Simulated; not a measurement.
# Si2Cl6Sb2, PBE: a self-consistent calculation at fixed positions

Program: an electronic-structure code (development build), plane waves with its own PAW datasets. The cell is a known structure type with other elements put in, then strained and with its atoms displaced. It was generated, and needn't be a real material.

## Input

Lengths are in Å, energies in eV and positions fractional. Keys for the starting density, mixing and convergence are left out.

```yaml
crystal:
  lattice:
    - [7.651001, -0.05232, -0.055138]
    - [-0.045462, 6.637772, -0.029066]
    - [-1.601328, -0.012619, 5.285305]
  atoms:
    - { symbol: Si, position: [0.120432, 0.251267, 0.058665] }
    - { symbol: Si, position: [0.894827, 0.741283, 0.923868] }
    - { symbol: Cl, position: [0.119882, 0.259513, 0.678106] }
    - { symbol: Cl, position: [0.869576, 0.748137, 0.311794] }
    - { symbol: Cl, position: [0.334978, 0.012076, 0.206754] }
    - { symbol: Cl, position: [0.676658, 0.516965, 0.825301] }
    - { symbol: Cl, position: [0.668009, 0.012047, 0.792003] }
    - { symbol: Cl, position: [0.333536, 0.491492, 0.198098] }
    - { symbol: Sb, position: [0.709467, 0.26138, 0.303009] }
    - { symbol: Sb, position: [0.294182, 0.743848, 0.680162] }
kpoints:
  mp_grid: { grid: [3, 3, 4], shift: [0.5, 0.5, 0.5] }
magnetization:
  spin_polarized: false
scf:
  occupations: { method: methfessel_paxton, width: 0.0418 }
  lower_state_search: "off"
hamiltonian:
  pseudopotentials: { kind: paw }
  xc: pbe
basis:
  ecutwfc: 420
```

## Result

- Free energy: -20718.3533 eV per cell, -2071.8353 eV per atom (its zero depends on the PAW datasets)
- Energy extrapolated to zero smearing: -20718.3533 eV per cell
- Valence electrons: 80
- k-points at the start of the run: 18
- Spin: not polarised

Electrons near each atom are the smooth valence density's integral over a sphere (radii in Å: Si 1.40, Cl 1.28, Sb 1.40). The spheres may overlap, only waves up to 11 Å⁻¹ are summed, and the values aren't ionic charges.

| Atom | Electrons |
|---|---|
| Si 1 | 3.42 |
| Si 2 | 3.21 |
| Cl 3 | 6.26 |
| Cl 4 | 6.22 |
| Cl 5 | 6.19 |
| Cl 6 | 6.24 |
| Cl 7 | 6.13 |
| Cl 8 | 6.21 |
| Sb 9 | 12.71 |
| Sb 10 | 12.72 |

Long-wave Fourier components of the smooth valence density, as its integral over the cell times exp(-iG·r), in electrons:

| h k l | d, Å | Re | Im |
|---|---|---|---|
| 1 0 0 | 7.306 | -5.59 | 0.39 |
| 0 1 0 | 6.637 | -1.98 | -0.56 |
| 0 0 1 | 5.274 | -1.84 | -0.69 |
| 1 0 -1 | 5.045 | -10.1 | 0.95 |
| 1 -1 0 | 4.951 | -11.8 | -0.25 |
| 1 1 0 | 4.875 | 11.0 | -0.42 |
| 0 1 -1 | 4.147 | 12.9 | -1.39 |
| 0 1 1 | 4.111 | -14.2 | -0.52 |
| 1 -1 -1 | 4.021 | 19.7 | -0.52 |
| 1 1 -1 | 4.012 | -16.0 | 0.40 |
| 1 0 1 | 3.777 | 7.62 | 2.03 |
| 2 0 0 | 3.653 | -26.1 | 0.74 |
| 2 0 -1 | 3.534 | -6.91 | -1.59 |
| 0 2 0 | 3.319 | -13.5 | -0.75 |

This state isn't known to be the ground state.
